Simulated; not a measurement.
# Na2As4Pt2K4, a composed functional: a self-consistent calculation at fixed positions

Program: an electronic-structure code (development build), plane waves with its own PAW datasets. The cell is a known structure type with other elements put in, then strained and with its atoms displaced. It was generated, and needn't be a real material.

## Input

Lengths are in Å, energies in eV and positions fractional. Keys for the starting density, mixing and convergence are left out.

```yaml
crystal:
  lattice:
    - [-0.0022, 0.006141, 6.863953]
    - [6.807798, 0.018305, -0.002196]
    - [3.425665, 7.646795, -3.426154]
  atoms:
    - { symbol: Na, position: [0.243294, 0.999403, 0.991785] }
    - { symbol: Na, position: [0.756607, 0.979331, 0.022751] }
    - { symbol: As, position: [0.601009, 0.614191, 0.204178] }
    - { symbol: As, position: [0.393838, 0.392083, 0.802391] }
    - { symbol: As, position: [0.909462, 0.841553, 0.786016] }
    - { symbol: As, position: [0.075256, 0.168174, 0.200925] }
    - { symbol: Pt, position: [0.753955, 0.471972, 0.000866] }
    - { symbol: Pt, position: [0.229229, 0.502191, 0.990339] }
    - { symbol: K, position: [0.83853, 0.414319, 0.641262] }
    - { symbol: K, position: [0.18984, 0.585017, 0.356932] }
    - { symbol: K, position: [0.648253, 0.066643, 0.359152] }
    - { symbol: K, position: [0.304632, 0.951244, 0.632782] }
kpoints:
  mp_grid: { grid: [3, 3, 3], shift: [0.5, 0.5, 0.0] }
magnetization:
  spin_polarized: false
scf:
  occupations: { method: cold, width: 0.1747 }
  lower_state_search: "off"
hamiltonian:
  pseudopotentials: { kind: paw }
  xc: { exchange: { rpbe: 0.63, pbe: 0.37 }, correlation: pbe }
basis:
  ecutwfc: 420
```

## Result

- Free energy: -53643.7833 eV per cell, -4470.3153 eV per atom (its zero depends on the PAW datasets)
- Energy extrapolated to zero smearing: -53643.7830 eV per cell
- Valence electrons: 150
- k-points at the start of the run: 14
- Spin: not polarised

Electrons near each atom are the smooth valence density's integral over a sphere (radii in Å: Na 1.40, As 1.40, Pt 1.40, K 1.40). The spheres may overlap, only waves up to 11 Å⁻¹ are summed, and the values aren't ionic charges.

| Atom | Electrons |
|---|---|
| Na 1 | 8.33 |
| Na 2 | 8.33 |
| As 3 | 13.83 |
| As 4 | 13.90 |
| As 5 | 13.86 |
| As 6 | 13.92 |
| Pt 7 | 16.70 |
| Pt 8 | 16.68 |
| K 9 | 7.84 |
| K 10 | 7.83 |
| K 11 | 7.84 |
| K 12 | 7.84 |

Long-wave Fourier components of the smooth valence density, as its integral over the cell times exp(-iG·r), in electrons:

| h k l | d, Å | Re | Im |
|---|---|---|---|
| 0 0 1 | 7.641 | 45.6 | -0.05 |
| 1 0 0 | 6.266 | 4.85 | -0.68 |
| 1 0 -1 | 6.257 | -1.66 | -2.03 |
| 0 1 1 | 6.231 | -22.8 | -3.16 |
| 0 1 0 | 6.206 | -21.0 | -2.28 |
| 1 -1 -1 | 4.835 | -1.98 | 0.23 |
| 1 1 0 | 4.832 | 5.63 | -0.23 |
| 1 0 1 | 4.094 | 6.92 | 2.76 |
| 1 1 1 | 4.093 | -23.1 | -0.43 |
| 1 -1 -2 | 4.090 | -29.8 | -0.68 |
| 0 1 2 | 4.089 | -10.3 | -6.68 |
| 1 0 -2 | 4.087 | -6.91 | 2.94 |
| 1 -1 0 | 4.081 | 21.7 | 1.56 |
| 1 1 -1 | 4.074 | 27.8 | 0.22 |

This state isn't known to be the ground state.
